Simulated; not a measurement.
# LuKS2, PBE: a self-consistent calculation at fixed positions

Program: an electronic-structure code (development build), plane waves with its own PAW datasets. The cell is strained, with displaced atoms. It was generated, and needn't be a real material.

## Input

Lengths are in Å, energies in eV and positions fractional. Keys for the starting density, mixing and convergence are left out.

```yaml
crystal:
  lattice:
    - [3.949506, -0.004713, 0.020694]
    - [-1.978834, 3.399187, -0.002822]
    - [-1.937909, 1.150675, 7.235022]
  atoms:
    - { symbol: Lu, position: [0.511141, 0.521665, 0.5032] }
    - { symbol: K, position: [0.034732, 0.058528, 0.002891] }
    - { symbol: S, position: [0.195533, 0.714156, 0.733707] }
    - { symbol: S, position: [0.710038, 0.154181, 0.320949] }
kpoints:
  mp_grid: { grid: [5, 5, 3], shift: [0.5, 0.5, 0.0] }
magnetization:
  spin_polarized: false
scf:
  occupations: { method: fermi_dirac }
  lower_state_search: "off"
hamiltonian:
  pseudopotentials: { kind: paw }
  xc: pbe
basis:
  ecutwfc: 420
```

## Result

- Free energy: -18081.0867 eV per cell, -4520.2717 eV per atom (its zero depends on the PAW datasets)
- Energy extrapolated to zero smearing: -18081.0867 eV per cell
- Valence electrons: 46
- k-points at the start of the run: 38
- Spin: not polarised

Electrons near each atom are the smooth valence density's integral over a sphere (radii in Å: Lu 1.40, K 1.40, S 1.32). The spheres may overlap, only waves up to 11 Å⁻¹ are summed, and the values aren't ionic charges.

| Atom | Electrons |
|---|---|
| Lu 1 | 22.94 |
| K 2 | 7.92 |
| S 3 | 5.39 |
| S 4 | 5.52 |

Long-wave Fourier components of the smooth valence density, as its integral over the cell times exp(-iG·r), in electrons:

| h k l | d, Å | Re | Im |
|---|---|---|---|
| 0 0 1 | 7.242 | -17.9 | 0.88 |
| 0 0 2 | 3.621 | 19.0 | 1.07 |
| 1 0 0 | 3.375 | -12.5 | 0.17 |
| 1 -1 -1 | 3.373 | -12.4 | -0.64 |
| 0 1 0 | 3.354 | -11.7 | 0.98 |
| 1 -1 0 | 3.267 | 17.3 | 2.72 |
| 0 1 1 | 3.246 | 16.8 | -6.35 |
| 1 0 -1 | 3.244 | 17.9 | -4.71 |
| 1 0 1 | 2.903 | 26.4 | -2.06 |
| 1 -1 -2 | 2.884 | 26.2 | 3.78 |
| 0 1 -1 | 2.874 | 24.9 | -1.08 |
| 1 -1 1 | 2.696 | -9.50 | -0.77 |
| 0 1 2 | 2.682 | -10.1 | 1.18 |
| 1 0 -2 | 2.668 | -9.89 | 0.94 |

This state isn't known to be the ground state.
